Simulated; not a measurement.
# Fe2B2Gd, a composed functional: a self-consistent calculation at fixed positions

Program: an electronic-structure code (development build), plane waves with its own PAW datasets. The cell is strained, with displaced atoms. It was generated, and needn't be a real material.

## Input

Lengths are in Å, energies in eV and positions fractional. Keys for the starting density, mixing and convergence are left out.

```yaml
crystal:
  lattice:
    - [0.00187, 3.521989, -0.011168]
    - [3.585463, 0.00187, -0.015666]
    - [1.814596, 1.77685, -4.770565]
  atoms:
    - { symbol: Fe, position: [0.764345, 0.247916, 0.502445] }
    - { symbol: Fe, position: [0.280523, 0.740233, 0.478459] }
    - { symbol: B, position: [0.34766, 0.394559, 0.277993] }
    - { symbol: B, position: [0.593598, 0.576516, 0.77964] }
    - { symbol: Gd, position: [0.952752, 0.940209, 0.035759] }
kpoints:
  mp_grid: { grid: [6, 5, 4], shift: [0.5, 0.5, 0.5] }
magnetization:
  spin_polarized: false
scf:
  occupations: { method: fermi_dirac }
  lower_state_search: standard
hamiltonian:
  pseudopotentials: { kind: paw }
  xc: { exchange: r2scan, correlation: pbe }
basis:
  ecutwfc: 500
```

## Result

- Free energy: -18620.3925 eV per cell, -3724.0785 eV per atom (its zero depends on the PAW datasets)
- Energy extrapolated to zero smearing: -18620.2617 eV per cell
- Valence electrons: 56
- k-points at the start of the run: 60
- Spin: not polarised

Electrons near each atom are the smooth valence density's integral over a sphere (radii in Å: Fe 1.40, B 1.15, Gd 1.40). The spheres may overlap, only waves up to 11 Å⁻¹ are summed, and the values aren't ionic charges.

| Atom | Electrons |
|---|---|
| Fe 1 | 16.33 |
| Fe 2 | 16.40 |
| B 3 | 3.20 |
| B 4 | 2.72 |
| Gd 5 | 16.05 |

Long-wave Fourier components of the smooth valence density, as its integral over the cell times exp(-iG·r), in electrons:

| h k l | d, Å | Re | Im |
|---|---|---|---|
| 0 0 1 | 4.757 | -13.9 | -4.85 |
| 0 1 1 | 3.365 | 12.1 | 2.18 |
| 0 1 0 | 3.345 | 7.33 | 3.97 |
| 1 0 1 | 3.310 | 8.50 | 0.89 |
| 1 0 0 | 3.296 | 7.38 | 3.08 |
| 1 1 1 | 2.514 | -10.4 | 4.90 |
| 1 -1 0 | 2.511 | -9.27 | 3.16 |
| 0 1 2 | 2.386 | 6.38 | -1.54 |
| 0 0 2 | 2.378 | 24.9 | -0.58 |
| 0 1 -1 | 2.365 | 6.74 | 4.88 |
| 1 0 2 | 2.364 | 11.3 | -1.47 |
| 1 0 -1 | 2.349 | 10.6 | 3.99 |
| 1 1 2 | 2.232 | 25.5 | 1.99 |
| 1 -1 -1 | 2.222 | 24.9 | -3.27 |

This state isn't known to be the ground state.
